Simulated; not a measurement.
# Bi2O4ClEr, revPBE +U: a self-consistent calculation at fixed positions

Program: an electronic-structure code (development build), plane waves with its own PAW datasets. The cell is a known structure type with other elements put in, then strained and with its atoms displaced. It was generated, and needn't be a real material.

## Input

Lengths are in Å, energies in eV and positions fractional. Keys for the starting density, mixing and convergence are left out.

```yaml
crystal:
  lattice:
    - [4.040371, -0.081564, 0.054208]
    - [-0.081564, 3.759549, -0.01439]
    - [0.124778, -0.033123, 8.810255]
  atoms:
    - { symbol: Bi, position: [0.538779, 0.523278, 0.738416] }
    - { symbol: Bi, position: [0.57615, 0.442018, 0.277012] }
    - { symbol: O, position: [0.463802, 0.989787, 0.845445] }
    - { symbol: O, position: [0.024568, 0.538472, 0.808975] }
    - { symbol: O, position: [0.512089, 0.935035, 0.181281] }
    - { symbol: O, position: [0.029108, 0.470978, 0.166468] }
    - { symbol: Cl, position: [0.110516, 0.996507, 0.532796] }
    - { symbol: Er, position: [0.030183, 0.027972, 0.027266], spin: 3.0 }
kpoints:
  mp_grid: { grid: [5, 5, 2], shift: [0.0, 0.0, 0.0] }
magnetization:
  spin_polarized: true
scf:
  occupations: { method: gaussian, width: 0.2481 }
hamiltonian:
  pseudopotentials: { kind: paw }
  xc: revpbe
  hubbard:
    projectors: all-electron-ortho-atomic
    sites: [{ species: Er, l: f, u_eff: 5.82 }]
    double_counting: amf
basis:
  ecutwfc: 420
```

## Result

- Free energy: -40274.9417 eV per cell, -5034.3677 eV per atom (its zero depends on the PAW datasets)
- Energy extrapolated to zero smearing: -40274.9380 eV per cell
- Valence electrons: 83
- k-points at the start of the run: 26
- Spin: collinear
- Total spin moment of the cell: about 1.0 μB

Electrons near each atom are the smooth valence density's integral over a sphere (radii in Å: Bi 1.40, O 0.95, Cl 1.28, Er 1.40). The spheres may overlap, only waves up to 11 Å⁻¹ are summed, and the values aren't ionic charges. The spin moments are the program's own, from other spheres that don't overlap.

| Atom | Electrons | Spin moment, μB |
|---|---|---|
| Bi 1 | 13.03 | 0.00 |
| Bi 2 | 12.98 | 0.00 |
| O 3 | 5.75 | 0.00 |
| O 4 | 5.72 | 0.01 |
| O 5 | 5.79 | 0.00 |
| O 6 | 5.81 | 0.00 |
| Cl 7 | 6.21 | 0.00 |
| Er 8 | 19.89 | 0.97 |

Eigenvalues of the Hubbard occupation matrices (spin up; spin down):

- Er 8 4f: 0.01 1.00 1.00 1.00 1.00 1.00 1.00; 0.01 0.02 1.00 1.00 1.00 1.00 1.00

Long-wave Fourier components of the smooth valence density, as its integral over the cell times exp(-iG·r), in electrons:

| h k l | d, Å | Re | Im |
|---|---|---|---|
| 0 0 1 | 8.808 | 21.3 | -1.95 |
| 0 0 2 | 4.404 | -11.3 | -5.99 |
| 1 0 0 | 4.037 | 1.70 | -1.84 |
| 0 1 0 | 3.757 | 2.10 | -2.13 |
| 1 0 1 | 3.708 | 17.1 | -4.27 |
| 1 0 -1 | 3.632 | 10.5 | -0.30 |
| 0 1 -1 | 3.464 | 19.0 | 1.41 |
| 0 1 1 | 3.447 | 8.45 | -4.04 |
| 1 0 2 | 3.017 | 27.3 | -17.5 |
| 1 0 -2 | 2.936 | 30.0 | -0.24 |
| 0 0 3 | 2.936 | -2.17 | -5.55 |
| 0 1 -2 | 2.868 | 31.1 | 2.91 |
| 0 1 2 | 2.849 | 30.7 | -7.55 |
| 1 -1 0 | 2.809 | 11.7 | -6.00 |

This state isn't known to be the ground state. An open f shell has many self-consistent states, and a run often ends in a higher one.
